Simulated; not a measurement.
# O3CrCePtMn3N, a composed functional: a self-consistent calculation at fixed positions

Program: an electronic-structure code (development build), plane waves with its own PAW datasets. The cell is a stack of two films. It was generated, and needn't be a real material.

## Input

Lengths are in Å, energies in eV and positions fractional. Keys for the starting density, mixing and convergence are left out.

```yaml
crystal:
  lattice:
    - [3.992272, -0.000414, -0.037682]
    - [0.000414, -3.896955, -0.080039]
    - [-0.082017, 0.174207, 8.761817]
  atoms:
    - { symbol: O, position: [0.552803, 0.395614, 0.099498] }
    - { symbol: O, position: [0.559619, 0.912221, 0.338657] }
    - { symbol: O, position: [0.045834, 0.391322, 0.317437] }
    - { symbol: Cr, position: [0.547326, 0.39635, 0.344139] }
    - { symbol: Ce, position: [0.042275, 0.922333, 0.127182] }
    - { symbol: Pt, position: [0.592102, 0.157386, 0.808441] }
    - { symbol: Mn, position: [0.135926, 0.688624, 0.817468] }
    - { symbol: Mn, position: [0.17298, 0.202348, 0.579981] }
    - { symbol: Mn, position: [0.572191, 0.607642, 0.576128] }
    - { symbol: "N", position: [0.089263, 0.673843, 0.565959] }
kpoints:
  mp_grid: { grid: [5, 5, 2], shift: [0.0, 0.0, 0.0] }
magnetization:
  spin_polarized: false
scf:
  occupations: { method: fermi_dirac, width: 0.1099 }
  lower_state_search: standard
hamiltonian:
  pseudopotentials: { kind: paw }
  xc: { exchange: r2scan, correlation: pbe }
basis:
  ecutwfc: 500
```

## Result

- Free energy: -36304.9486 eV per cell, -3630.4949 eV per atom (its zero depends on the PAW datasets)
- Energy extrapolated to zero smearing: -36304.6481 eV per cell
- Valence electrons: 112
- k-points at the start of the run: 26
- Spin: not polarised

Electrons near each atom are the smooth valence density's integral over a sphere (radii in Å: O 0.95, Cr 1.40, Ce 1.40, Pt 1.40, Mn 1.40, N 1.02). The spheres may overlap, only waves up to 11 Å⁻¹ are summed, and the values aren't ionic charges.

| Atom | Electrons |
|---|---|
| O 1 | 5.57 |
| O 2 | 5.70 |
| O 3 | 5.71 |
| Cr 4 | 14.14 |
| Ce 5 | 9.14 |
| Pt 6 | 16.88 |
| Mn 7 | 14.29 |
| Mn 8 | 14.89 |
| Mn 9 | 15.06 |
| N 10 | 4.93 |

Long-wave Fourier components of the smooth valence density, as its integral over the cell times exp(-iG·r), in electrons:

| h k l | d, Å | Re | Im |
|---|---|---|---|
| 0 0 1 | 8.755 | -18.4 | 12.0 |
| 0 0 2 | 4.378 | -10.7 | 1.95 |
| 1 0 0 | 3.992 | -14.0 | -5.63 |
| 0 1 0 | 3.895 | -11.3 | -7.62 |
| 1 0 -1 | 3.658 | -0.34 | 0.90 |
| 0 1 -1 | 3.613 | 16.6 | -1.03 |
| 1 0 1 | 3.607 | 14.5 | 5.93 |
| 0 1 1 | 3.506 | 6.65 | 8.30 |
| 1 0 -2 | 2.978 | 8.40 | 5.31 |
| 0 1 -2 | 2.970 | -6.36 | 3.08 |
| 1 0 2 | 2.922 | -4.08 | -11.2 |
| 0 0 3 | 2.918 | -9.25 | 7.43 |
| 0 1 2 | 2.853 | -1.48 | 2.62 |
| 1 -1 0 | 2.788 | 3.58 | -11.5 |

This state isn't known to be the ground state.
